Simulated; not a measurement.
# YF6, PBE0: a self-consistent calculation at fixed positions

Program: an electronic-structure code (development build), plane waves with its own PAW datasets. The cell is a known structure type with other elements put in, at an estimated volume. It was generated, and needn't be a real material.

## Input

Lengths are in Å, energies in eV and positions fractional. Keys for the starting density, mixing and convergence are left out.

```yaml
crystal:
  lattice:
    - [4.618334, 0.0, 0.0]
    - [0.0, 4.618334, 0.0]
    - [0.0, 0.0, 4.618334]
  atoms:
    - { symbol: "Y", position: [0.0, 0.0, 0.0] }
    - { symbol: F, position: [0.5, 0.5, 0.207] }
    - { symbol: F, position: [0.5, 0.5, 0.793] }
    - { symbol: F, position: [0.207, 0.5, 0.5] }
    - { symbol: F, position: [0.793, 0.5, 0.5] }
    - { symbol: F, position: [0.5, 0.207, 0.5] }
    - { symbol: F, position: [0.5, 0.793, 0.5] }
kpoints:
  mp_grid: { grid: [2, 2, 2], shift: [0, 0, 0] }
magnetization:
  spin_polarized: false
scf:
  occupations: { method: fermi_dirac }
hamiltonian:
  pseudopotentials: { kind: paw }
  xc: pbe0
basis:
  ecutwfc: 420
```

## Result

The hybrid ran on the mesh above. Its free energy and density were then corrected to a 4×4×4 mesh, by adding the change that a PBE run showed between the two meshes.

- Free energy: -8678.0651 eV per cell, -1239.7236 eV per atom (its zero depends on the PAW datasets)
- Valence electrons: 53
- k-points at the start of the run: 4
- Spin: not polarised

Electrons near each atom are the smooth valence density's integral over a sphere (radii in Å: Y 1.40, F 0.96). The spheres may overlap, only waves up to 11 Å⁻¹ are summed, and the values aren't ionic charges.

| Atom | Electrons |
|---|---|
| Y 1 | 8.16 |
| F 2 | 6.61 |
| F 3 | 6.61 |
| F 4 | 6.61 |
| F 5 | 6.61 |
| F 6 | 6.61 |
| F 7 | 6.61 |

Long-wave Fourier components of the smooth valence density, as its integral over the cell times exp(-iG·r), in electrons:

| h k l | d, Å | Re | Im |
|---|---|---|---|
| 0 0 1 | 4.618 | -15.0 | 0.00 |
| 0 1 0 | 4.618 | -15.0 | 0.00 |
| 1 0 0 | 4.618 | -15.0 | 0.00 |
| 0 1 1 | 3.266 | 10.5 | 0.00 |
| 0 1 -1 | 3.266 | 10.5 | 0.00 |
| 1 0 1 | 3.266 | 10.5 | 0.00 |
| 1 0 -1 | 3.266 | 10.5 | 0.00 |
| 1 1 0 | 3.266 | 10.5 | 0.00 |
| 1 -1 0 | 3.266 | 10.5 | 0.00 |
| 1 1 1 | 2.666 | 12.9 | 0.00 |
| 1 1 -1 | 2.666 | 12.9 | 0.00 |
| 1 -1 1 | 2.666 | 12.9 | 0.00 |
| 1 -1 -1 | 2.666 | 12.9 | 0.00 |
| 0 0 2 | 2.309 | 13.7 | 0.00 |

This state isn't known to be the ground state.
